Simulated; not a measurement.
# Te4Th2I4, PBE: a self-consistent calculation at fixed positions

Program: an electronic-structure code (development build), plane waves with its own PAW datasets. The cell is strained, with displaced atoms. It was generated, and needn't be a real material.

## Input

Lengths are in Å, energies in eV and positions fractional. Keys for the starting density, mixing and convergence are left out.

```yaml
crystal:
  lattice:
    - [7.704747, -0.044733, 0.006787]
    - [3.894332, -7.280895, 0.015408]
    - [2.819691, -0.004339, -7.272463]
  atoms:
    - { symbol: Te, position: [0.172285, 0.969053, 0.666085] }
    - { symbol: Te, position: [0.852912, 0.025079, 0.341261] }
    - { symbol: Th, position: [0.149083, 0.703028, 0.051354] }
    - { symbol: Th, position: [0.854935, 0.290621, 0.977628] }
    - { symbol: Te, position: [0.630289, 0.990664, 0.14654] }
    - { symbol: Te, position: [0.33235, 0.010672, 0.891148] }
    - { symbol: I, position: [0.467574, 0.560016, 0.219152] }
    - { symbol: I, position: [0.978039, 0.569645, 0.783207] }
    - { symbol: I, position: [0.54373, 0.44054, 0.742297] }
    - { symbol: I, position: [0.032153, 0.423343, 0.219421] }
kpoints:
  mp_grid: { grid: [3, 3, 3], shift: [0.0, 0.5, 0.0] }
magnetization:
  spin_polarized: false
scf:
  occupations: { method: methfessel_paxton, width: 0.1082 }
  lower_state_search: "off"
hamiltonian:
  pseudopotentials: { kind: paw }
  xc: pbe
basis:
  ecutwfc: 420
```

## Result

- Free energy: -84447.2316 eV per cell, -8444.7232 eV per atom (its zero depends on the PAW datasets)
- Energy extrapolated to zero smearing: -84447.2316 eV per cell
- Valence electrons: 156
- k-points at the start of the run: 14
- Spin: not polarised

Electrons near each atom are the smooth valence density's integral over a sphere (radii in Å: Te 1.40, Th 1.40, I 1.40). The spheres may overlap, only waves up to 11 Å⁻¹ are summed, and the values aren't ionic charges.

| Atom | Electrons |
|---|---|
| Te 1 | 14.14 |
| Te 2 | 14.11 |
| Th 3 | 8.58 |
| Th 4 | 8.56 |
| Te 5 | 14.05 |
| Te 6 | 14.17 |
| I 7 | 15.26 |
| I 8 | 15.18 |
| I 9 | 15.13 |
| I 10 | 15.21 |

Long-wave Fourier components of the smooth valence density, as its integral over the cell times exp(-iG·r), in electrons:

| h k l | d, Å | Re | Im |
|---|---|---|---|
| 0 0 1 | 7.275 | 31.7 | -3.38 |
| 0 1 0 | 7.258 | -4.12 | -0.28 |
| 1 1 0 | 6.471 | 12.8 | -3.88 |
| 1 0 0 | 6.409 | 9.74 | -3.12 |
| 1 1 1 | 5.868 | 7.90 | -1.58 |
| 1 0 1 | 5.835 | 15.3 | -2.77 |
| 0 1 -1 | 5.147 | -5.01 | 2.47 |
| 0 1 1 | 5.130 | -7.66 | -1.52 |
| 1 1 -1 | 4.207 | -33.6 | -4.88 |
| 1 0 -1 | 4.185 | -23.2 | -4.26 |
| 1 2 0 | 4.036 | -12.0 | -1.74 |
| 1 -1 0 | 3.991 | -14.4 | -1.60 |
| 1 2 1 | 3.873 | 23.9 | 1.35 |
| 1 -1 1 | 3.844 | 32.6 | 0.56 |

This state isn't known to be the ground state.
